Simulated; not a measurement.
# SLa, a composed functional: a self-consistent calculation at fixed positions

Program: an electronic-structure code (development build), plane waves with its own PAW datasets. The cell matches entry 1539531 of the Crystallography Open Database, at 1.016 times its volume per atom.

## Input

Lengths are in Å, energies in eV and positions fractional. Keys for the starting density, mixing and convergence are left out.

```yaml
crystal:
  lattice:
    - [0.0, 2.9422379, 2.9422379]
    - [2.9422379, 0.0, 2.9422379]
    - [2.9422379, 2.9422379, 0.0]
  atoms:
    - { symbol: S, position: [0.5, 0.5, 0.5] }
    - { symbol: La, position: [0.0, 0.0, 0.0] }
kpoints:
  mp_grid: { grid: [5, 5, 5], shift: [0.0, 0.0, 0.0] }
magnetization:
  spin_polarized: false
scf:
  occupations: { method: fermi_dirac }
  lower_state_search: "off"
hamiltonian:
  pseudopotentials: { kind: paw }
  xc: { exchange: b88, correlation: pbe }
basis:
  ecutwfc: 420
```

## Result

- Free energy: -7184.4147 eV per cell, -3592.2074 eV per atom (its zero depends on the PAW datasets)
- Energy extrapolated to zero smearing: -7184.3962 eV per cell
- Valence electrons: 17
- k-points at the start of the run: 10
- Spin: not polarised

Electrons near each atom are the smooth valence density's integral over a sphere (radii in Å: S 1.32, La 1.40). The spheres may overlap, only waves up to 11 Å⁻¹ are summed, and the values aren't ionic charges.

| Atom | Electrons |
|---|---|
| S 1 | 5.43 |
| La 2 | 8.24 |

Long-wave Fourier components of the smooth valence density, as its integral over the cell times exp(-iG·r), in electrons:

| h k l | d, Å | Re | Im |
|---|---|---|---|
| 0 0 1 | 3.397 | 1.64 | 0.00 |
| 0 1 0 | 3.397 | 1.64 | 0.00 |
| 1 0 0 | 3.397 | 1.64 | 0.00 |
| 1 1 1 | 3.397 | 1.64 | 0.00 |
| 0 1 1 | 2.942 | 6.45 | 0.00 |
| 1 0 1 | 2.942 | 6.45 | 0.00 |
| 1 1 0 | 2.942 | 6.45 | 0.00 |
| 0 1 -1 | 2.080 | 2.60 | 0.00 |
| 1 0 -1 | 2.080 | 2.60 | 0.00 |
| 1 1 2 | 2.080 | 2.60 | 0.00 |
| 1 2 1 | 2.080 | 2.60 | 0.00 |
| 1 -1 0 | 2.080 | 2.60 | 0.00 |
| 2 1 1 | 2.080 | 2.60 | 0.00 |
| 0 1 2 | 1.774 | 0.47 | 0.00 |

This state isn't known to be the ground state.
